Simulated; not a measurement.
# I2Cr4Au8, a composed functional: a self-consistent calculation at fixed positions

Program: an electronic-structure code (development build), plane waves with its own PAW datasets. The cell is a known structure type with other elements put in, at an estimated volume. It was generated, and needn't be a real material.

## Input

Lengths are in Å, energies in eV and positions fractional. Keys for the starting density, mixing and convergence are left out.

```yaml
crystal:
  lattice:
    - [0.0, 5.244328, 5.244328]
    - [5.244328, 0.0, 5.244328]
    - [5.244328, 5.244328, 0.0]
  atoms:
    - { symbol: I, position: [0.125, 0.125, 0.125] }
    - { symbol: I, position: [0.875, 0.875, 0.875] }
    - { symbol: Cr, position: [0.5, 0.5, 0.5] }
    - { symbol: Cr, position: [0.0, 0.5, 0.5] }
    - { symbol: Cr, position: [0.5, 0.5, 0.0] }
    - { symbol: Cr, position: [0.5, 0.0, 0.5] }
    - { symbol: Au, position: [0.262, 0.262, 0.262] }
    - { symbol: Au, position: [0.286, 0.738, 0.738] }
    - { symbol: Au, position: [0.262, 0.262, 0.714] }
    - { symbol: Au, position: [0.738, 0.286, 0.738] }
    - { symbol: Au, position: [0.714, 0.262, 0.262] }
    - { symbol: Au, position: [0.738, 0.738, 0.738] }
    - { symbol: Au, position: [0.262, 0.714, 0.262] }
    - { symbol: Au, position: [0.738, 0.738, 0.286] }
kpoints:
  mp_grid: { grid: [3, 3, 3], shift: [0.0, 0.0, 0.0] }
magnetization:
  spin_polarized: false
scf:
  occupations: { method: fermi_dirac, width: 0.0367 }
  lower_state_search: "off"
hamiltonian:
  pseudopotentials: { kind: paw }
  xc:
    exchange: { pbe: { weight: 1.0, kappa: 0.502, mu: 0.2536 } }
    correlation: { pbe: { weight: 1.0, beta: 0.0522 } }
basis:
  ecutwfc: 420
```

## Result

- Free energy: -134147.4986 eV per cell, -9581.9642 eV per atom (its zero depends on the PAW datasets)
- Energy extrapolated to zero smearing: -134147.4235 eV per cell
- Valence electrons: 242
- k-points at the start of the run: 4
- Spin: not polarised

Electrons near each atom are the smooth valence density's integral over a sphere (radii in Å: I 1.40, Cr 1.40, Au 1.40). The spheres may overlap, only waves up to 11 Å⁻¹ are summed, and the values aren't ionic charges.

| Atom | Electrons |
|---|---|
| I 1 | 15.48 |
| I 2 | 15.48 |
| Cr 3 | 13.59 |
| Cr 4 | 13.59 |
| Cr 5 | 13.59 |
| Cr 6 | 13.59 |
| Au 7 | 18.06 |
| Au 8 | 18.06 |
| Au 9 | 18.06 |
| Au 10 | 18.06 |
| Au 11 | 18.06 |
| Au 12 | 18.06 |
| Au 13 | 18.06 |
| Au 14 | 18.06 |

Long-wave Fourier components of the smooth valence density, as its integral over the cell times exp(-iG·r), in electrons:

| h k l | d, Å | Re | Im |
|---|---|---|---|
| 0 0 1 | 6.056 | -19.5 | 0.00 |
| 0 1 0 | 6.056 | -19.5 | 0.00 |
| 1 0 0 | 6.056 | -19.5 | 0.00 |
| 1 1 1 | 6.056 | 19.5 | 0.00 |
| 1 1 2 | 3.708 | -25.9 | 0.00 |
| 1 2 1 | 3.708 | -25.9 | 0.00 |
| 1 -1 0 | 3.708 | 25.9 | 0.00 |
| 2 1 1 | 3.708 | -25.9 | 0.00 |
| 0 1 -1 | 3.708 | 25.9 | 0.00 |
| 1 0 -1 | 3.708 | 25.9 | 0.00 |
| 0 2 1 | 3.162 | -30.4 | 0.00 |
| 2 0 1 | 3.162 | -30.4 | 0.00 |
| 0 1 2 | 3.162 | -30.4 | 0.00 |
| 1 0 2 | 3.162 | -30.4 | 0.00 |

This state isn't known to be the ground state.
